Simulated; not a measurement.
# Er2Hg6, PBE +U: a self-consistent calculation at fixed positions

Program: an electronic-structure code (development build), plane waves with its own PAW datasets. The cell is a known structure type with other elements put in, then strained and with its atoms displaced. It was generated, and needn't be a real material.

## Input

Lengths are in Å, energies in eV and positions fractional. Keys for the starting density, mixing and convergence are left out.

```yaml
crystal:
  lattice:
    - [3.652073, 6.123847, -0.041858]
    - [-3.587604, 6.086626, 0.023633]
    - [-0.037167, -0.005972, 3.910601]
  atoms:
    - { symbol: Er, position: [0.330399, 0.367669, 0.200386], spin: 3.0 }
    - { symbol: Er, position: [0.683604, 0.658904, 0.789947], spin: -3.0 }
    - { symbol: Hg, position: [0.390897, 0.930866, 0.295371] }
    - { symbol: Hg, position: [0.105753, 0.289926, 0.773607] }
    - { symbol: Hg, position: [0.688627, 0.389628, 0.272203] }
    - { symbol: Hg, position: [0.590679, 0.124153, 0.726301] }
    - { symbol: Hg, position: [0.910107, 0.730458, 0.258602] }
    - { symbol: Hg, position: [0.292361, 0.63148, 0.762922] }
kpoints:
  mp_grid: { grid: [3, 3, 5], shift: [0.5, 0.0, 0.5] }
magnetization:
  spin_polarized: true
scf:
  occupations: { method: fermi_dirac, width: 0.096 }
hamiltonian:
  pseudopotentials: { kind: paw }
  xc: pbe
  hubbard:
    projectors: all-electron-ortho-atomic
    sites: [{ species: Er, l: f, u: 6.74, j: 0.84 }]
basis:
  ecutwfc: 420
```

## Result

- Free energy: -107052.1100 eV per cell, -13381.5137 eV per atom (its zero depends on the PAW datasets)
- Energy extrapolated to zero smearing: -107052.0616 eV per cell
- Valence electrons: 164
- k-points at the start of the run: 23
- Spin: collinear
- Total spin moment of the cell: about 0.0 μB

Electrons near each atom are the smooth valence density's integral over a sphere (radii in Å: Er 1.40, Hg 1.40). The spheres may overlap, only waves up to 11 Å⁻¹ are summed, and the values aren't ionic charges. The spin moments are the program's own, from other spheres that don't overlap.

| Atom | Electrons | Spin moment, μB |
|---|---|---|
| Er 1 | 20.53 | 3.00 |
| Er 2 | 20.22 | -3.02 |
| Hg 3 | 18.75 | 0.00 |
| Hg 4 | 18.80 | 0.00 |
| Hg 5 | 18.86 | 0.00 |
| Hg 6 | 18.84 | 0.00 |
| Hg 7 | 18.77 | 0.00 |
| Hg 8 | 18.88 | 0.00 |

Long-wave Fourier components of the smooth valence density, as the integral over the cell of the density times exp(-iG·r), in electrons:

| h k l | d, Å | Re | Im |
|---|---|---|---|
| 1 0 0 | 6.255 | -28.4 | -3.03 |
| 0 1 0 | 6.198 | -27.2 | -0.91 |
| 1 1 0 | 6.105 | -22.4 | 6.18 |
| 0 0 1 | 3.910 | 3.49 | 0.61 |
| 1 -1 0 | 3.619 | 3.67 | -6.61 |
| 2 1 0 | 3.563 | 0.18 | -0.19 |
| 1 2 0 | 3.532 | -4.56 | -3.96 |
| 1 0 -1 | 3.342 | 3.04 | -4.24 |
| 0 1 1 | 3.329 | -10.3 | -2.11 |
| 1 1 -1 | 3.297 | -10.7 | 4.95 |
| 1 0 1 | 3.290 | 1.34 | -3.27 |
| 1 1 1 | 3.288 | 4.17 | -0.22 |
| 0 1 -1 | 3.286 | -9.27 | -0.17 |
| 2 0 0 | 3.127 | -21.4 | -0.76 |

This state isn't known to be the ground state. An open f shell has many self-consistent states, and a run often ends in a higher one.
